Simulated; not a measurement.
# Cr2Sb3, PBE with spin-orbit coupling: a self-consistent calculation at fixed positions

Program: an electronic-structure code (development build), plane waves with its own PAW datasets. The cell is a crystal's, with a point defect. It was generated, and needn't be a real material.

## Input

Lengths are in Å, energies in eV and positions fractional. Keys for the starting density, mixing and convergence are left out.

```yaml
crystal:
  lattice:
    - [5.986056, -0.075248, -0.084674]
    - [-0.085813, 6.901058, -0.194027]
    - [-0.045958, -0.092345, 3.265752]
  atoms:
    - { symbol: Cr, position: [0.000486, 0.996019, 0.012563], spin: 3, spin_axis: [-0.01407, -0.02826, 0.9995] }
    - { symbol: Cr, position: [0.499742, 0.50181, 0.498597], spin: 3, spin_axis: [-0.01407, -0.02826, 0.9995] }
    - { symbol: Sb, position: [0.174385, 0.355342, 0.010373] }
    - { symbol: Sb, position: [0.682817, 0.134373, 0.488466] }
    - { symbol: Sb, position: [0.32881, 0.873918, 0.523985] }
kpoints:
  mp_grid: { grid: [3, 3, 6], shift: [0.0, 0.5, 0.0] }
magnetization:
  noncollinear: true
  spin_orbit: true
scf:
  occupations: { method: fermi_dirac }
hamiltonian:
  pseudopotentials: { kind: paw_fr }
  xc: pbe
basis:
  ecutwfc: 420
```

## Result

- Free energy: -26213.7780 eV per cell, -5242.7556 eV per atom (its zero depends on the PAW datasets)
- Energy extrapolated to zero smearing: -26213.7250 eV per cell
- Valence electrons: 73
- k-points at the start of the run: 54
- Spin: spinor wavefunctions
- Total spin moment of the cell: about (5.3, -4.2, -0.2) μB

Electrons near each atom are the smooth valence density's integral over a sphere (radii in Å: Cr 1.40, Sb 1.40). The spheres may overlap, only waves up to 11 Å⁻¹ are summed, and the values aren't ionic charges. The spin moments are the program's own, under a smooth weight round each atom that overlaps its neighbours', so an atom can show some of a neighbour's spin and they needn't add up to the total.

| Atom | Electrons | Spin moment (x, y, z), μB |
|---|---|---|
| Cr 1 | 13.22 | 2.25, -1.62, -0.07 |
| Cr 2 | 13.02 | 2.42, -2.12, -0.13 |
| Sb 3 | 13.13 | -0.09, 0.07, 0.01 |
| Sb 4 | 13.21 | -0.04, 0.03, 0.00 |
| Sb 5 | 13.20 | -0.04, 0.03, 0.00 |

Long-wave Fourier components of the smooth valence density, as its integral over the cell times exp(-iG·r), in electrons:

| h k l | d, Å | Re | Im |
|---|---|---|---|
| 0 1 0 | 6.891 | 10.0 | -10.5 |
| 1 0 0 | 5.983 | -5.44 | -11.1 |
| 1 -1 0 | 4.577 | 5.67 | 10.6 |
| 1 1 0 | 4.460 | 19.7 | 1.78 |
| 0 2 0 | 3.446 | 16.7 | 9.86 |
| 0 0 1 | 3.261 | -9.43 | -0.77 |
| 1 -2 0 | 3.020 | -23.9 | -2.88 |
| 0 1 -1 | 3.014 | 3.09 | -6.80 |
| 2 0 0 | 2.991 | 2.86 | -6.34 |
| 1 2 0 | 2.953 | 22.8 | 4.72 |
| 1 0 -1 | 2.899 | 28.6 | -6.75 |
| 0 1 1 | 2.885 | -0.47 | -6.14 |
| 1 0 1 | 2.829 | 30.5 | -9.06 |
| 2 -1 0 | 2.771 | 10.9 | -0.35 |

This state isn't known to be the ground state.
